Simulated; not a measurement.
# Au2InNd, PBE: a self-consistent calculation at fixed positions

Program: an electronic-structure code (development build), plane waves with its own PAW datasets. The cell is a known structure type with other elements put in, then strained and with its atoms displaced. It was generated, and needn't be a real material.

## Input

Lengths are in Å, energies in eV and positions fractional. Keys for the starting density, mixing and convergence are left out.

```yaml
crystal:
  lattice:
    - [-0.032272, 3.574383, 3.607885]
    - [3.552356, 0.034077, 3.541536]
    - [3.574152, 3.529829, 0.012282]
  atoms:
    - { symbol: Au, position: [0.220248, 0.280795, 0.281821] }
    - { symbol: Au, position: [0.761065, 0.744366, 0.718063] }
    - { symbol: In, position: [0.986706, 0.007437, 0.009212] }
    - { symbol: Nd, position: [0.513848, 0.507121, 0.500482] }
kpoints:
  mp_grid: { grid: [4, 5, 5], shift: [0.0, 0.5, 0.5] }
magnetization:
  spin_polarized: false
scf:
  occupations: { method: fermi_dirac }
  lower_state_search: "off"
hamiltonian:
  pseudopotentials: { kind: paw }
  xc: pbe
basis:
  ecutwfc: 420
```

## Result

- Free energy: -39228.4717 eV per cell, -9807.1179 eV per atom (its zero depends on the PAW datasets)
- Energy extrapolated to zero smearing: -39228.1626 eV per cell
- Valence electrons: 65
- k-points at the start of the run: 51
- Spin: not polarised

Electrons near each atom are the smooth valence density's integral over a sphere (radii in Å: Au 1.40, In 1.40, Nd 1.40). The spheres may overlap, only waves up to 11 Å⁻¹ are summed, and the values aren't ionic charges.

| Atom | Electrons |
|---|---|
| Au 1 | 17.86 |
| Au 2 | 17.86 |
| In 3 | 11.42 |
| Nd 4 | 11.55 |

Long-wave Fourier components of the smooth valence density, as the integral over the cell of the density times exp(-iG·r), in electrons:

| h k l | d, Å | Re | Im |
|---|---|---|---|
| 1 0 0 | 4.167 | 4.19 | 1.82 |
| 1 1 1 | 4.117 | 5.96 | 0.91 |
| 0 0 1 | 4.097 | -5.30 | -0.52 |
| 0 1 0 | 4.064 | -2.79 | 0.22 |
| 0 1 1 | 3.579 | -8.92 | 0.73 |
| 1 1 0 | 3.568 | -10.3 | -0.20 |
| 1 0 1 | 3.534 | -10.1 | -2.07 |
| 1 0 -1 | 2.546 | 30.2 | 1.57 |
| 2 1 1 | 2.539 | 31.0 | 0.05 |
| 1 -1 0 | 2.518 | 30.1 | 3.22 |
| 1 1 2 | 2.511 | 29.3 | -1.53 |
| 1 2 1 | 2.508 | 29.7 | -3.15 |
| 0 1 -1 | 2.484 | 30.2 | -1.66 |
| 2 1 0 | 2.173 | -0.73 | 1.40 |

This state isn't known to be the ground state. Spin polarisation was switched off, and a magnetic state may lie much lower.
